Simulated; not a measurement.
# Ba2CaSiO6, a composed functional: a self-consistent calculation at fixed positions

Program: an electronic-structure code (development build), plane waves with its own PAW datasets. The cell is a known structure type with other elements put in, at an estimated volume. It was generated, and needn't be a real material.

## Input

Lengths are in Å, energies in eV and positions fractional. Keys for the starting density, mixing and convergence are left out.

```yaml
crystal:
  lattice:
    - [0.0, 5.851248, 0.0]
    - [5.851248, 0.0, 0.0]
    - [2.925624, 2.925624, -4.139797]
  atoms:
    - { symbol: Ba, position: [0.75, 0.25, 0.5] }
    - { symbol: Ba, position: [0.25, 0.75, 0.5] }
    - { symbol: Ca, position: [0.0, 0.0, 0.0] }
    - { symbol: Si, position: [0.5, 0.5, 0.0] }
    - { symbol: O, position: [0.2733, 0.2733, 0.4534] }
    - { symbol: O, position: [0.7267, 0.7267, 0.5466] }
    - { symbol: O, position: [0.2793, 0.26188, 0.0] }
    - { symbol: O, position: [0.26188, 0.7207, 0.0] }
    - { symbol: O, position: [0.7207, 0.73812, 0.0] }
    - { symbol: O, position: [0.73812, 0.2793, 0.0] }
kpoints:
  mp_grid: { grid: [4, 4, 4], shift: [0.0, 0.0, 0.0] }
magnetization:
  spin_polarized: false
scf:
  occupations: { method: cold, width: 0.0127 }
  lower_state_search: "off"
hamiltonian:
  pseudopotentials: { kind: paw }
  xc:
    exchange: { pbe: { weight: 1.0, kappa: 1.113, mu: 0.1244 } }
    correlation: { pbe: { weight: 1.0, beta: 0.0313 } }
basis:
  ecutwfc: 420
```

## Result

- Free energy: -17558.7171 eV per cell, -1755.8717 eV per atom (its zero depends on the PAW datasets)
- Energy extrapolated to zero smearing: -17558.7169 eV per cell
- Valence electrons: 70
- k-points at the start of the run: 14
- Spin: not polarised

Electrons near each atom are the smooth valence density's integral over a sphere (radii in Å: Ba 1.40, Ca 1.40, Si 1.40, O 0.95). The spheres may overlap, only waves up to 11 Å⁻¹ are summed, and the values aren't ionic charges.

| Atom | Electrons |
|---|---|
| Ba 1 | 7.37 |
| Ba 2 | 7.37 |
| Ca 3 | 8.90 |
| Si 4 | 4.91 |
| O 5 | 5.61 |
| O 6 | 5.61 |
| O 7 | 5.60 |
| O 8 | 5.60 |
| O 9 | 5.60 |
| O 10 | 5.60 |

Long-wave Fourier components of the smooth valence density, as its integral over the cell times exp(-iG·r), in electrons:

| h k l | d, Å | Re | Im |
|---|---|---|---|
| 0 1 0 | 4.778 | 1.05 | 0.00 |
| 0 1 1 | 4.778 | 1.05 | 0.00 |
| 1 0 0 | 4.778 | 1.05 | 0.00 |
| 1 0 1 | 4.778 | 1.05 | 0.00 |
| 0 0 1 | 4.140 | 8.95 | 0.00 |
| 1 1 1 | 4.138 | 8.78 | 0.00 |
| 1 -1 0 | 4.138 | 8.78 | 0.00 |
| 1 1 0 | 2.926 | 4.72 | 0.00 |
| 1 1 2 | 2.926 | 4.72 | 0.00 |
| 1 -1 1 | 2.926 | 4.72 | 0.00 |
| 1 -1 -1 | 2.926 | 4.72 | 0.00 |
| 0 2 1 | 2.926 | 4.79 | 0.00 |
| 2 0 1 | 2.926 | 4.79 | 0.00 |
| 0 1 2 | 2.496 | 5.65 | 0.00 |

This state isn't known to be the ground state.
